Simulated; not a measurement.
# NSnCa3, PBE: a self-consistent calculation at fixed positions

Program: an electronic-structure code (development build), plane waves with its own PAW datasets. The cell is strained, with displaced atoms. It was generated, and needn't be a real material.

## Input

Lengths are in Å, energies in eV and positions fractional. Keys for the starting density, mixing and convergence are left out.

```yaml
crystal:
  lattice:
    - [4.951651, 0.032743, 0.109586]
    - [0.032743, 5.049953, 0.191872]
    - [0.109586, 0.191872, 5.203128]
  atoms:
    - { symbol: "N", position: [0.995417, 0.00225, 0.992157] }
    - { symbol: Sn, position: [0.49433, 0.513902, 0.521437] }
    - { symbol: Ca, position: [0.985805, 0.483442, 0.507776] }
    - { symbol: Ca, position: [0.49323, 0.995426, 0.520247] }
    - { symbol: Ca, position: [0.495739, 0.506935, 0.999782] }
kpoints:
  mp_grid: { grid: [4, 4, 4], shift: [0.5, 0.5, 0.0] }
magnetization:
  spin_polarized: false
scf:
  occupations: { method: fermi_dirac }
  lower_state_search: "off"
hamiltonian:
  pseudopotentials: { kind: paw }
  xc: pbe
basis:
  ecutwfc: 420
```

## Result

- Free energy: -11851.3967 eV per cell, -2370.2793 eV per atom (its zero depends on the PAW datasets)
- Energy extrapolated to zero smearing: -11851.3341 eV per cell
- Valence electrons: 49
- k-points at the start of the run: 32
- Spin: not polarised

Electrons near each atom are the smooth valence density's integral over a sphere (radii in Å: N 1.02, Sn 1.40, Ca 1.40). The spheres may overlap, only waves up to 11 Å⁻¹ are summed, and the values aren't ionic charges.

| Atom | Electrons |
|---|---|
| N 1 | 4.24 |
| Sn 2 | 13.13 |
| Ca 3 | 8.80 |
| Ca 4 | 8.75 |
| Ca 5 | 8.66 |

Long-wave Fourier components of the smooth valence density, as its integral over the cell times exp(-iG·r), in electrons:

| h k l | d, Å | Re | Im |
|---|---|---|---|
| 0 0 1 | 5.189 | -14.7 | 3.20 |
| 0 1 0 | 5.039 | -14.6 | 0.72 |
| 1 0 0 | 4.948 | -14.6 | -0.11 |
| 0 1 1 | 3.757 | 7.20 | -0.77 |
| 1 0 1 | 3.659 | 7.19 | -1.65 |
| 1 1 0 | 3.550 | 7.21 | -2.21 |
| 1 -1 0 | 3.512 | 6.93 | 1.76 |
| 1 0 -1 | 3.507 | 6.86 | 1.55 |
| 0 1 -1 | 3.488 | 7.00 | 0.47 |
| 1 1 1 | 3.050 | 12.2 | 2.17 |
| 1 -1 -1 | 2.938 | 12.0 | -0.72 |
| 1 -1 1 | 2.879 | 11.6 | -0.18 |
| 1 1 -1 | 2.823 | 11.2 | 1.50 |
| 0 0 2 | 2.594 | 24.2 | -3.38 |

This state isn't known to be the ground state.
